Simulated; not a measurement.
# GeCs2I6, r2SCAN: a self-consistent calculation at fixed positions

Program: an electronic-structure code (development build), plane waves with its own PAW datasets. The cell is a known structure type with other elements put in, then strained and with its atoms displaced. It was generated, and needn't be a real material.

## Input

Lengths are in Å, energies in eV and positions fractional. Keys for the starting density, mixing and convergence are left out.

```yaml
crystal:
  lattice:
    - [0.035347, 5.815564, 5.791789]
    - [5.866962, 0.00542, 5.821716]
    - [5.855512, 5.834041, 0.01687]
  atoms:
    - { symbol: Ge, position: [0.971059, 0.029008, 0.015264] }
    - { symbol: Cs, position: [0.288631, 0.201084, 0.234098] }
    - { symbol: Cs, position: [0.771329, 0.717967, 0.756247] }
    - { symbol: I, position: [0.814835, 0.168641, 0.221151] }
    - { symbol: I, position: [0.199643, 0.81276, 0.193819] }
    - { symbol: I, position: [0.17865, 0.841752, 0.801086] }
    - { symbol: I, position: [0.773833, 0.221903, 0.775632] }
    - { symbol: I, position: [0.178779, 0.186857, 0.799961] }
    - { symbol: I, position: [0.786541, 0.794926, 0.23034] }
kpoints:
  mp_grid: { grid: [3, 3, 3], shift: [0.0, 0.5, 0.0] }
magnetization:
  spin_polarized: false
scf:
  occupations: { method: cold, width: 0.2125 }
  lower_state_search: "off"
hamiltonian:
  pseudopotentials: { kind: paw }
  xc: r2scan
basis:
  ecutwfc: 500
```

## Result

- Free energy: -60839.6694 eV per cell, -6759.9633 eV per atom (its zero depends on the PAW datasets)
- Energy extrapolated to zero smearing: -60839.6694 eV per cell
- Valence electrons: 134
- k-points at the start of the run: 14
- Spin: not polarised

Electrons near each atom are the smooth valence density's integral over a sphere (radii in Å: Ge 1.40, Cs 1.40, I 1.40). The spheres may overlap, only waves up to 11 Å⁻¹ are summed, and the values aren't ionic charges.

| Atom | Electrons |
|---|---|
| Ge 1 | 14.83 |
| Cs 2 | 6.68 |
| Cs 3 | 6.67 |
| I 4 | 15.63 |
| I 5 | 15.35 |
| I 6 | 15.38 |
| I 7 | 15.24 |
| I 8 | 15.55 |
| I 9 | 15.29 |

Long-wave Fourier components of the smooth valence density, as its integral over the cell times exp(-iG·r), in electrons:

| h k l | d, Å | Re | Im |
|---|---|---|---|
| 1 1 1 | 6.744 | 42.0 | -0.69 |
| 0 1 0 | 6.736 | 47.3 | -2.87 |
| 0 0 1 | 6.718 | 35.3 | -1.53 |
| 1 0 0 | 6.690 | 41.1 | 4.30 |
| 0 1 1 | 5.843 | 37.5 | -6.40 |
| 1 0 1 | 5.822 | 31.8 | -2.51 |
| 1 1 0 | 5.798 | 35.1 | -5.68 |
| 1 1 2 | 4.133 | 2.00 | -2.20 |
| 1 2 1 | 4.133 | 11.9 | -1.20 |
| 1 -1 0 | 4.116 | 8.32 | -3.80 |
| 0 1 -1 | 4.113 | 2.01 | 3.23 |
| 2 1 1 | 4.104 | 5.58 | -8.13 |
| 1 0 -1 | 4.099 | 4.47 | -5.49 |
| 1 2 2 | 3.531 | 6.89 | 1.22 |

This state isn't known to be the ground state.
